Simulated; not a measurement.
# Ir6Ge6Nd3, r2SCAN: a self-consistent calculation at fixed positions

Program: an electronic-structure code (development build), plane waves with its own PAW datasets. The cell is a slab in vacuum. It was generated, and needn't be a real material.

## Input

Lengths are in Å, energies in eV and positions fractional. Keys for the starting density, mixing and convergence are left out.

```yaml
crystal:
  lattice:
    - [5.674966, 0.0, 0.0]
    - [1.366257, 4.135808, 0.0]
    - [0.0, 0.0, 19.79333]
  atoms:
    - { symbol: Ir, position: [0.746036, 0.601338, 0.132862] }
    - { symbol: Ir, position: [0.084516, 0.37894, 0.330446] }
    - { symbol: Ir, position: [0.419833, 0.207916, 0.527335] }
    - { symbol: Ir, position: [0.592929, 0.181, 0.052252] }
    - { symbol: Ir, position: [0.909541, 0.985958, 0.238828] }
    - { symbol: Ir, position: [0.246498, 0.799135, 0.429256] }
    - { symbol: Ge, position: [0.545677, 0.189139, 0.171726] }
    - { symbol: Ge, position: [0.839751, 0.015112, 0.349476] }
    - { symbol: Ge, position: [0.184319, 0.781347, 0.552961] }
    - { symbol: Ge, position: [0.819255, 0.603047, 0.027754] }
    - { symbol: Ge, position: [0.109529, 0.415878, 0.217695] }
    - { symbol: Ge, position: [0.482899, 0.180476, 0.401406] }
    - { symbol: Nd, position: [0.192055, 0.879693, 0.090111] }
    - { symbol: Nd, position: [0.483384, 0.724456, 0.281685] }
    - { symbol: Nd, position: [0.782504, 0.468349, 0.47568] }
kpoints:
  mp_grid: { grid: [4, 4, 1], shift: [0.0, 0.5, 0.0] }
magnetization:
  spin_polarized: false
scf:
  occupations: { method: fermi_dirac, width: 0.0345 }
  lower_state_search: standard
hamiltonian:
  pseudopotentials: { kind: paw }
  xc: r2scan
basis:
  ecutwfc: 500
```

## Result

- Free energy: -119540.1706 eV per cell, -7969.3447 eV per atom (its zero depends on the PAW datasets)
- Energy extrapolated to zero smearing: -119540.0719 eV per cell
- Valence electrons: 228
- k-points at the start of the run: 8
- Spin: not polarised

Electrons near each atom are the smooth valence density's integral over a sphere (radii in Å: Ir 1.40, Ge 1.40, Nd 1.40). The spheres may overlap, only waves up to 11 Å⁻¹ are summed, and the values aren't ionic charges.

| Atom | Electrons |
|---|---|
| Ir 1 | 16.40 |
| Ir 2 | 16.19 |
| Ir 3 | 15.92 |
| Ir 4 | 16.06 |
| Ir 5 | 16.37 |
| Ir 6 | 16.00 |
| Ge 7 | 13.58 |
| Ge 8 | 13.80 |
| Ge 9 | 12.93 |
| Ge 10 | 13.52 |
| Ge 11 | 13.68 |
| Ge 12 | 13.56 |
| Nd 13 | 11.47 |
| Nd 14 | 11.57 |
| Nd 15 | 11.51 |

Long-wave Fourier components of the smooth valence density, as its integral over the cell times exp(-iG·r), in electrons:

| h k l | d, Å | Re | Im |
|---|---|---|---|
| 0 0 1 | 19.793 | -25.7 | -119 |
| 0 0 2 | 9.897 | 21.3 | -14.1 |
| 0 0 3 | 6.598 | -14.0 | -20.3 |
| 1 0 0 | 5.389 | -2.79 | 5.43 |
| 1 0 1 | 5.199 | 14.7 | 29.4 |
| 1 0 -1 | 5.199 | -11.7 | 47.9 |
| 0 0 4 | 4.948 | 10.5 | -23.0 |
| 1 0 2 | 4.732 | -13.7 | 5.17 |
| 1 0 -2 | 4.732 | -35.6 | -13.9 |
| 1 0 3 | 4.173 | 30.9 | 30.4 |
| 1 0 -3 | 4.173 | 0.52 | -8.52 |
| 0 1 0 | 4.136 | 5.74 | -8.12 |
| 0 1 1 | 4.048 | -19.8 | -0.42 |
| 0 1 -1 | 4.048 | -0.55 | 8.22 |

This state isn't known to be the ground state.
